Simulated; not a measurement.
# Tm2BrGe3, a composed functional: a self-consistent calculation at fixed positions

Program: an electronic-structure code (development build), plane waves with its own PAW datasets. The cell is a crystal's, with a point defect. It was generated, and needn't be a real material.

## Input

Lengths are in Å, energies in eV and positions fractional. Keys for the starting density, mixing and convergence are left out.

```yaml
crystal:
  lattice:
    - [4.190794, 0.070796, -0.023943]
    - [1.956187, -8.294478, -0.236866]
    - [0.023124, -0.110463, -4.144679]
  atoms:
    - { symbol: Tm, position: [0.118576, 0.790985, 0.743985] }
    - { symbol: Tm, position: [0.909003, 0.207488, 0.254435] }
    - { symbol: Br, position: [0.744908, 0.507241, 0.746637] }
    - { symbol: Ge, position: [0.2852, 0.490584, 0.271591] }
    - { symbol: Ge, position: [0.450503, 0.104509, 0.739586] }
    - { symbol: Ge, position: [0.542208, 0.903249, 0.233715] }
kpoints:
  mp_grid: { grid: [5, 2, 4], shift: [0.5, 0.0, 0.0] }
magnetization:
  spin_polarized: false
scf:
  occupations: { method: gaussian, width: 0.0111 }
  lower_state_search: standard
hamiltonian:
  pseudopotentials: { kind: paw }
  xc: { exchange: r2scan, correlation: pbesol }
basis:
  ecutwfc: 500
```

## Result

- Free energy: -41593.5744 eV per cell, -6932.2624 eV per atom (its zero depends on the PAW datasets)
- Energy extrapolated to zero smearing: -41593.5736 eV per cell
- Valence electrons: 95
- k-points at the start of the run: 22
- Spin: not polarised

Electrons near each atom are the smooth valence density's integral over a sphere (radii in Å: Tm 1.40, Br 1.40, Ge 1.40). The spheres may overlap, only waves up to 11 Å⁻¹ are summed, and the values aren't ionic charges.

| Atom | Electrons |
|---|---|
| Tm 1 | 20.80 |
| Tm 2 | 20.82 |
| Br 3 | 6.13 |
| Ge 4 | 12.67 |
| Ge 5 | 12.98 |
| Ge 6 | 12.98 |

Long-wave Fourier components of the smooth valence density, as its integral over the cell times exp(-iG·r), in electrons:

| h k l | d, Å | Re | Im |
|---|---|---|---|
| 0 1 0 | 8.317 | 13.2 | -0.96 |
| 0 2 0 | 4.159 | -9.58 | 0.25 |
| 0 0 1 | 4.140 | -2.43 | -6.89 |
| 1 0 0 | 4.095 | 4.59 | -9.72 |
| 1 1 0 | 4.030 | 9.48 | 4.50 |
| 0 1 1 | 3.789 | -20.3 | 7.35 |
| 0 1 -1 | 3.629 | 23.0 | -5.36 |
| 1 -1 0 | 3.398 | -22.3 | 7.01 |
| 1 2 0 | 3.289 | -24.6 | -5.54 |
| 0 2 1 | 3.016 | 3.89 | -6.21 |
| 1 1 1 | 2.925 | -14.4 | -1.80 |
| 1 0 -1 | 2.913 | -13.2 | 1.35 |
| 1 0 1 | 2.910 | 11.5 | 2.27 |
| 0 2 -1 | 2.858 | -4.18 | 8.82 |

This state isn't known to be the ground state.
